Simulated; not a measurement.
# H2Cu2O3, r2SCAN +U: a self-consistent calculation at fixed positions

Program: an electronic-structure code (development build), plane waves with its own PAW datasets. The cell is a known structure type with other elements put in, at an estimated volume. It was generated, and needn't be a real material.

## Input

Lengths are in Å, energies in eV and positions fractional. Keys for the starting density, mixing and convergence are left out.

```yaml
crystal:
  lattice:
    - [2.98559814, 0.0, 0.0]
    - [-1.49279957, 2.58560584, 0.0]
    - [0.0, 0.0, 7.46157584]
  atoms:
    - { symbol: H, position: [0.3333, 0.6667, 0.5666], spin: 0.0 }
    - { symbol: H, position: [0.6667, 0.3333, 0.4334], spin: 0.0 }
    - { symbol: Cu, position: [0.6667, 0.3333, 0.8399], spin: 1.0 }
    - { symbol: Cu, position: [0.3333, 0.6667, 0.1601], spin: 1.0 }
    - { symbol: O, position: [0.3333, 0.6667, 0.6949], spin: 0.0 }
    - { symbol: O, position: [0.6667, 0.3333, 0.3051], spin: 0.0 }
    - { symbol: O, position: [0.0, 0.0, 0.0], spin: 0.0 }
kpoints:
  mp_grid: { grid: [7, 7, 3], shift: [0.0, 0.0, 0.0] }
magnetization:
  spin_polarized: true
scf:
  occupations: { method: fermi_dirac }
hamiltonian:
  pseudopotentials: { kind: paw }
  xc: r2scan
  hubbard:
    projectors: all-electron-ortho-atomic
    sites: [{ species: Cu, l: d, u_eff: 1.88 }]
basis:
  ecutwfc: 500
```

## Result

- Free energy: -14996.5051 eV per cell, -2142.3579 eV per atom (its zero depends on the PAW datasets)
- Energy extrapolated to zero smearing: -14996.4896 eV per cell
- Valence electrons: 58
- k-points at the start of the run: 74 (the crystal's symmetry wasn't imposed)
- Spin: collinear
- Total spin moment of the cell: about 2.0 μB

Electrons near each atom are the smooth valence density's integral over a sphere (radii in Å: H 0.66, Cu 1.40, O 0.95). The spheres may overlap, only waves up to 11 Å⁻¹ are summed, and the values aren't ionic charges. The spin moments are the program's own, from other spheres that don't overlap.

| Atom | Electrons | Spin moment, μB |
|---|---|---|
| H 1 | 1.08 | 0.00 |
| H 2 | 1.08 | 0.00 |
| Cu 3 | 18.80 | 0.69 |
| Cu 4 | 18.80 | 0.69 |
| O 5 | 5.91 | 0.06 |
| O 6 | 5.91 | 0.06 |
| O 7 | 5.72 | 0.37 |

Long-wave Fourier components of the smooth valence density, as its integral over the cell times exp(-iG·r), in electrons:

| h k l | d, Å | Re | Im |
|---|---|---|---|
| 0 0 1 | 7.462 | 19.5 | 0.00 |
| 0 0 2 | 3.731 | -15.4 | 0.00 |
| 0 1 0 | 2.586 | -13.9 | -0.02 |
| 1 -1 0 | 2.586 | -13.9 | 0.00 |
| 1 0 0 | 2.586 | -13.9 | -0.02 |
| 0 0 3 | 2.487 | -15.6 | 0.00 |
| 0 1 1 | 2.443 | 11.1 | -0.07 |
| 0 1 -1 | 2.443 | -14.1 | 0.01 |
| 1 -1 1 | 2.443 | 11.1 | 0.00 |
| 1 -1 -1 | 2.443 | -14.1 | 0.00 |
| 1 0 1 | 2.443 | -14.1 | 0.01 |
| 1 0 -1 | 2.443 | 11.1 | -0.07 |
| 0 1 2 | 2.125 | 33.5 | -0.01 |
| 0 1 -2 | 2.125 | -12.2 | -0.02 |

This state isn't known to be the ground state.
